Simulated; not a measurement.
# Cl8Pa2, r2SCAN: a self-consistent calculation at fixed positions

Program: an electronic-structure code (development build), plane waves with its own PAW datasets. The cell is a known structure type with other elements put in, at an estimated volume. It was generated, and needn't be a real material.

## Input

Lengths are in Å, energies in eV and positions fractional. Keys for the starting density, mixing and convergence are left out.

```yaml
crystal:
  lattice:
    - [-4.19539, 4.19539, 3.783173]
    - [4.19539, -4.19539, 3.783173]
    - [4.19539, 4.19539, -3.783173]
  atoms:
    - { symbol: Cl, position: [0.361, 0.804, 0.557] }
    - { symbol: Cl, position: [0.804, 0.747, 0.443] }
    - { symbol: Cl, position: [0.747, 0.804, 0.943] }
    - { symbol: Cl, position: [0.804, 0.361, 0.057] }
    - { symbol: Cl, position: [0.639, 0.196, 0.443] }
    - { symbol: Cl, position: [0.196, 0.639, 0.943] }
    - { symbol: Cl, position: [0.253, 0.196, 0.057] }
    - { symbol: Cl, position: [0.196, 0.253, 0.557] }
    - { symbol: Pa, position: [0.125, 0.875, 0.25] }
    - { symbol: Pa, position: [0.875, 0.125, 0.75] }
kpoints:
  mp_grid: { grid: [3, 3, 3], shift: [0.5, 0.5, 0.5] }
magnetization:
  spin_polarized: false
scf:
  occupations: { method: fermi_dirac }
  lower_state_search: "off"
hamiltonian:
  pseudopotentials: { kind: paw }
  xc: r2scan
basis:
  ecutwfc: 500
```

## Result

- Free energy: -36004.8030 eV per cell, -3600.4803 eV per atom (its zero depends on the PAW datasets)
- Energy extrapolated to zero smearing: -36004.5679 eV per cell
- Valence electrons: 82
- k-points at the start of the run: 6
- Spin: not polarised

Electrons near each atom are the smooth valence density's integral over a sphere (radii in Å: Cl 1.28, Pa 1.40). The spheres may overlap, only waves up to 11 Å⁻¹ are summed, and the values aren't ionic charges.

| Atom | Electrons |
|---|---|
| Cl 1 | 6.28 |
| Cl 2 | 6.28 |
| Cl 3 | 6.28 |
| Cl 4 | 6.28 |
| Cl 5 | 6.28 |
| Cl 6 | 6.28 |
| Cl 7 | 6.28 |
| Cl 8 | 6.28 |
| Pa 9 | 9.61 |
| Pa 10 | 9.61 |

Long-wave Fourier components of the smooth valence density, as its integral over the cell times exp(-iG·r), in electrons:

| h k l | d, Å | Re | Im |
|---|---|---|---|
| 0 1 0 | 5.619 | 13.0 | 0.00 |
| 0 1 -1 | 5.619 | -13.0 | 0.00 |
| 1 0 0 | 5.619 | 13.0 | 0.00 |
| 1 0 -1 | 5.619 | 13.0 | 0.00 |
| 1 -1 1 | 4.195 | -19.1 | 0.00 |
| 1 -1 -1 | 4.195 | 19.1 | 0.00 |
| 0 1 1 | 3.362 | -1.53 | 0.00 |
| 0 1 -2 | 3.362 | 1.53 | 0.00 |
| 1 0 1 | 3.362 | 1.53 | 0.00 |
| 1 0 -2 | 3.362 | 1.53 | 0.00 |
| 1 -2 0 | 3.362 | 1.53 | 0.00 |
| 1 -2 1 | 3.362 | 1.53 | 0.00 |
| 2 -1 0 | 3.362 | 1.53 | 0.00 |
| 2 -1 -1 | 3.362 | -1.53 | 0.00 |

This state isn't known to be the ground state.
